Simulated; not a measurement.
# Tl2Br6, revPBE: a self-consistent calculation at fixed positions

Program: an electronic-structure code (development build), plane waves with its own PAW datasets. The cell is a known structure type with other elements put in, then strained and with its atoms displaced. It was generated, and needn't be a real material.

## Input

Lengths are in Å, energies in eV and positions fractional. Keys for the starting density, mixing and convergence are left out.

```yaml
crystal:
  lattice:
    - [6.561036, -0.046816, 0.087656]
    - [3.32152, -6.05941, 0.073518]
    - [2.048084, 0.016789, -6.497612]
  atoms:
    - { symbol: Tl, position: [0.152259, 0.722156, 0.02602] }
    - { symbol: Tl, position: [0.850662, 0.287725, 0.982271] }
    - { symbol: Br, position: [0.224356, 0.92561, 0.730481] }
    - { symbol: Br, position: [0.763535, 0.01597, 0.208821] }
    - { symbol: Br, position: [0.906929, 0.664046, 0.781866] }
    - { symbol: Br, position: [0.41805, 0.685146, 0.254772] }
    - { symbol: Br, position: [0.018891, 0.392895, 0.288942] }
    - { symbol: Br, position: [0.575394, 0.353072, 0.753954] }
kpoints:
  mp_grid: { grid: [3, 3, 3], shift: [0.0, 0.5, 0.0] }
magnetization:
  spin_polarized: false
scf:
  occupations: { method: fermi_dirac, width: 0.0259 }
  lower_state_search: "off"
hamiltonian:
  pseudopotentials: { kind: paw }
  xc: revpbe
basis:
  ecutwfc: 420
```

## Result

- Free energy: -39636.9331 eV per cell, -4954.6166 eV per atom (its zero depends on the PAW datasets)
- Energy extrapolated to zero smearing: -39636.9331 eV per cell
- Valence electrons: 68
- k-points at the start of the run: 14
- Spin: not polarised

Electrons near each atom are the smooth valence density's integral over a sphere (radii in Å: Tl 1.40, Br 1.40). The spheres may overlap, only waves up to 11 Å⁻¹ are summed, and the values aren't ionic charges.

| Atom | Electrons |
|---|---|
| Tl 1 | 11.44 |
| Tl 2 | 11.26 |
| Br 3 | 6.20 |
| Br 4 | 6.25 |
| Br 5 | 6.03 |
| Br 6 | 6.07 |
| Br 7 | 5.99 |
| Br 8 | 6.08 |

Long-wave Fourier components of the smooth valence density, as its integral over the cell times exp(-iG·r), in electrons:

| h k l | d, Å | Re | Im |
|---|---|---|---|
| 0 0 1 | 6.524 | 22.3 | -0.33 |
| 0 1 0 | 6.035 | -6.80 | 4.12 |
| 1 1 0 | 5.611 | 17.9 | -1.07 |
| 1 0 0 | 5.537 | 13.8 | 2.07 |
| 1 1 1 | 4.912 | 13.8 | 4.21 |
| 1 0 1 | 4.890 | 10.3 | 1.91 |
| 0 1 -1 | 4.452 | -3.85 | 1.06 |
| 0 1 1 | 4.409 | -1.45 | 0.94 |
| 1 1 -1 | 3.805 | 10.5 | 0.43 |
| 1 0 -1 | 3.769 | 9.96 | 2.76 |
| 1 2 0 | 3.413 | -7.45 | 2.53 |
| 1 -1 0 | 3.364 | -17.1 | -1.12 |
| 0 0 2 | 3.262 | -4.23 | 0.06 |
| 1 2 1 | 3.228 | 5.16 | 0.36 |

This state isn't known to be the ground state.
